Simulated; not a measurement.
# IrY, HSE06: a self-consistent calculation at fixed positions

Program: an electronic-structure code (development build), plane waves with its own PAW datasets. The cell matches entry 1523282 of the Crystallography Open Database, at 1.028 times its volume per atom.

## Input

Lengths are in Å, energies in eV and positions fractional. Keys for the starting density, mixing and convergence are left out.

```yaml
crystal:
  lattice:
    - [3.431081, 0.0, 0.0]
    - [0.0, 3.431081, 0.0]
    - [0.0, 0.0, 3.431081]
  atoms:
    - { symbol: Ir, position: [0.0, 0.0, 0.0] }
    - { symbol: "Y", position: [0.5, 0.5, 0.5] }
kpoints:
  mp_grid: { grid: [3, 3, 3], shift: [0, 0, 0] }
magnetization:
  spin_polarized: false
scf:
  occupations: { method: fermi_dirac }
hamiltonian:
  pseudopotentials: { kind: paw }
  xc: hse06
basis:
  ecutwfc: 420
```

## Result

The hybrid ran on the mesh above. Its free energy and density were then corrected to a 5×5×5 mesh, by adding the change that a PBE run showed between the two meshes.

- Free energy: -15789.7230 eV per cell, -7894.8615 eV per atom (its zero depends on the PAW datasets)
- Valence electrons: 28
- k-points at the start of the run: 4
- Spin: not polarised

Electrons near each atom are the smooth valence density's integral over a sphere (radii in Å: Ir 1.40, Y 1.40). The spheres may overlap, only waves up to 11 Å⁻¹ are summed, and the values aren't ionic charges.

| Atom | Electrons |
|---|---|
| Ir 1 | 15.93 |
| Y 2 | 8.99 |

Long-wave Fourier components of the smooth valence density, as its integral over the cell times exp(-iG·r), in electrons:

| h k l | d, Å | Re | Im |
|---|---|---|---|
| 0 0 1 | 3.431 | 5.23 | 0.00 |
| 0 1 0 | 3.431 | 5.23 | 0.00 |
| 1 0 0 | 3.431 | 5.23 | 0.00 |
| 0 1 1 | 2.426 | 11.7 | 0.00 |
| 0 1 -1 | 2.426 | 11.7 | 0.00 |
| 1 0 1 | 2.426 | 11.7 | 0.00 |
| 1 0 -1 | 2.426 | 11.7 | 0.00 |
| 1 1 0 | 2.426 | 11.7 | 0.00 |
| 1 -1 0 | 2.426 | 11.7 | 0.00 |
| 1 1 1 | 1.981 | 2.69 | 0.00 |
| 1 1 -1 | 1.981 | 2.69 | 0.00 |
| 1 -1 1 | 1.981 | 2.69 | 0.00 |
| 1 -1 -1 | 1.981 | 2.69 | 0.00 |
| 0 0 2 | 1.716 | 6.01 | 0.00 |

This state isn't known to be the ground state.
